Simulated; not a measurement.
# F5CrHg, LDA +U with spin-orbit coupling: a self-consistent calculation at fixed positions

Program: an electronic-structure code (development build), plane waves with its own PAW datasets. The cell is a crystal's, with a point defect. It was generated, and needn't be a real material.

## Input

Lengths are in Å, energies in eV and positions fractional. Keys for the starting density, mixing and convergence are left out.

```yaml
crystal:
  lattice:
    - [5.096034, -0.007116, -0.08705]
    - [-2.55418, 4.449145, 0.062565]
    - [-0.07661, -2.943335, 4.792246]
  atoms:
    - { symbol: F, position: [0.89874, 0.176347, 0.796044] }
    - { symbol: F, position: [0.663567, 0.598064, 0.807992] }
    - { symbol: F, position: [0.795698, 0.168622, 0.232535] }
    - { symbol: F, position: [0.057796, 0.843445, 0.239572] }
    - { symbol: F, position: [0.414521, 0.495628, 0.221057] }
    - { symbol: Cr, position: [0.029433, 0.042907, 0.020679], spin: 3, spin_axis: [-0.25913, -0.12697, 0.95746] }
    - { symbol: Hg, position: [0.479862, 0.984394, 0.490713] }
kpoints:
  mp_grid: { grid: [4, 5, 4], shift: [0.5, 0.5, 0.0] }
magnetization:
  noncollinear: true
  spin_orbit: true
scf:
  occupations: { method: fermi_dirac }
hamiltonian:
  pseudopotentials: { kind: paw_fr }
  xc: lda
  hubbard:
    projectors: all-electron-ortho-atomic
    sites: [{ species: Cr, l: d, u_eff: 3.9 }]
basis:
  ecutwfc: 420
```

## Result

- Free energy: -20849.5110 eV per cell, -2978.5016 eV per atom (its zero depends on the PAW datasets)
- Energy extrapolated to zero smearing: -20849.5110 eV per cell
- Valence electrons: 69
- k-points at the start of the run: 80
- Spin: spinor wavefunctions
- Total spin moment of the cell: about (1.5, -0.5, 2.5) μB

Electrons near each atom are the smooth valence density's integral over a sphere (radii in Å: F 0.96, Cr 1.40, Hg 1.40). The spheres may overlap, only waves up to 11 Å⁻¹ are summed, and the values aren't ionic charges. The spin moments are the program's own, under a smooth weight round each atom that overlaps its neighbours', so an atom can show some of a neighbour's spin and they needn't add up to the total.

| Atom | Electrons | Spin moment (x, y, z), μB |
|---|---|---|
| F 1 | 6.68 | 0.08, -0.03, 0.14 |
| F 2 | 6.68 | 0.11, -0.04, 0.19 |
| F 3 | 6.68 | 0.09, -0.03, 0.15 |
| F 4 | 6.66 | 0.07, -0.02, 0.11 |
| F 5 | 6.71 | 0.10, -0.03, 0.16 |
| Cr 6 | 14.16 | 1.31, -0.47, 2.22 |
| Hg 7 | 18.45 | 0.00, 0.00, 0.00 |

Eigenvalues of the Hubbard occupation matrices (spin and orbital together):

- Cr 6 3d: 0.08 0.10 0.10 0.16 0.21 0.24 0.29 0.97 0.98 0.98

Long-wave Fourier components of the smooth valence density, as its integral over the cell times exp(-iG·r), in electrons:

| h k l | d, Å | Re | Im |
|---|---|---|---|
| 0 0 1 | 4.803 | 1.53 | -9.42 |
| 1 -1 0 | 4.270 | 2.67 | 5.68 |
| 0 1 -1 | 4.238 | -7.80 | -0.22 |
| 1 0 0 | 4.192 | -0.53 | 5.83 |
| 1 0 -1 | 3.807 | 32.5 | 3.86 |
| 0 1 0 | 3.797 | 22.3 | -3.70 |
| 1 -1 1 | 3.715 | 24.6 | 4.15 |
| 1 -1 -1 | 2.841 | 24.4 | 1.25 |
| 0 1 -2 | 2.787 | 21.1 | 2.39 |
| 1 0 1 | 2.757 | 12.9 | 1.48 |
| 1 -2 1 | 2.564 | 6.75 | 4.41 |
| 1 1 -1 | 2.559 | 7.82 | 6.71 |
| 2 -1 0 | 2.547 | 7.21 | -2.25 |
| 1 0 -2 | 2.441 | -1.10 | -6.50 |

This state isn't known to be the ground state.
